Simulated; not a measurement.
# Li4Se8Ga4, PBE: a self-consistent calculation at fixed positions

Program: an electronic-structure code (development build), plane waves with its own PAW datasets. The cell matches entry 1531591 of the Crystallography Open Database, at 1.027 times its volume per atom.

## Input

Lengths are in Å, energies in eV and positions fractional. Keys for the starting density, mixing and convergence are left out.

```yaml
crystal:
  lattice:
    - [6.893055, 0.0, 0.0]
    - [0.0, 8.310611, 0.0]
    - [0.0, 0.0, 6.593401]
  atoms:
    - { symbol: Li, position: [0.41, 0.878, 0.118] }
    - { symbol: Li, position: [0.59, 0.122, 0.618] }
    - { symbol: Li, position: [0.09, 0.378, 0.618] }
    - { symbol: Li, position: [0.91, 0.622, 0.118] }
    - { symbol: Se, position: [0.9064, 0.6348, 0.5064] }
    - { symbol: Se, position: [0.0936, 0.3652, 0.0064] }
    - { symbol: Se, position: [0.5936, 0.1348, 0.0064] }
    - { symbol: Se, position: [0.4064, 0.8652, 0.5064] }
    - { symbol: Se, position: [0.0661, 0.8814, 0.9907] }
    - { symbol: Se, position: [0.9339, 0.1186, 0.4907] }
    - { symbol: Se, position: [0.4339, 0.3814, 0.4907] }
    - { symbol: Se, position: [0.5661, 0.6186, 0.9907] }
    - { symbol: Ga, position: [0.073, 0.8741, 0.6229] }
    - { symbol: Ga, position: [0.927, 0.1259, 0.1229] }
    - { symbol: Ga, position: [0.427, 0.3741, 0.1229] }
    - { symbol: Ga, position: [0.573, 0.6259, 0.6229] }
kpoints:
  mp_grid: { grid: [3, 2, 3], shift: [0.0, 0.0, 0.0] }
magnetization:
  spin_polarized: false
scf:
  occupations: { method: fermi_dirac }
  lower_state_search: "off"
hamiltonian:
  pseudopotentials: { kind: paw }
  xc: pbe
basis:
  ecutwfc: 420
```

## Result

- Free energy: -59718.0491 eV per cell, -3732.3781 eV per atom (its zero depends on the PAW datasets)
- Energy extrapolated to zero smearing: -59718.0491 eV per cell
- Valence electrons: 192
- k-points at the start of the run: 8
- Spin: not polarised

Electrons near each atom are the smooth valence density's integral over a sphere (radii in Å: Li 1.40, Se 1.40, Ga 1.40). The spheres may overlap, only waves up to 11 Å⁻¹ are summed, and the values aren't ionic charges.

| Atom | Electrons |
|---|---|
| Li 1 | 2.78 |
| Li 2 | 2.78 |
| Li 3 | 2.78 |
| Li 4 | 2.78 |
| Se 5 | 15.11 |
| Se 6 | 15.11 |
| Se 7 | 15.11 |
| Se 8 | 15.11 |
| Se 9 | 15.12 |
| Se 10 | 15.12 |
| Se 11 | 15.12 |
| Se 12 | 15.12 |
| Ga 13 | 12.12 |
| Ga 14 | 12.12 |
| Ga 15 | 12.12 |
| Ga 16 | 12.12 |

Long-wave Fourier components of the smooth valence density, as its integral over the cell times exp(-iG·r), in electrons:

| h k l | d, Å | Re | Im |
|---|---|---|---|
| 1 1 0 | 5.306 | 29.2 | 0.00 |
| 1 -1 0 | 5.306 | 29.2 | 0.00 |
| 0 1 1 | 5.165 | -21.5 | -21.8 |
| 0 1 -1 | 5.165 | 21.5 | -21.8 |
| 0 2 0 | 4.155 | -2.35 | 0.00 |
| 1 1 1 | 4.133 | 8.48 | 10.4 |
| 1 1 -1 | 4.133 | -8.48 | 10.4 |
| 1 -1 1 | 4.133 | 8.48 | 10.4 |
| 1 -1 -1 | 4.133 | -8.48 | 10.4 |
| 1 2 0 | 3.559 | 67.7 | 0.00 |
| 1 -2 0 | 3.559 | -67.7 | 0.00 |
| 2 0 0 | 3.446 | 77.0 | 0.00 |
| 0 0 2 | 3.297 | 93.8 | -43.8 |
| 2 1 0 | 3.184 | 7.19 | 0.00 |

This state isn't known to be the ground state.
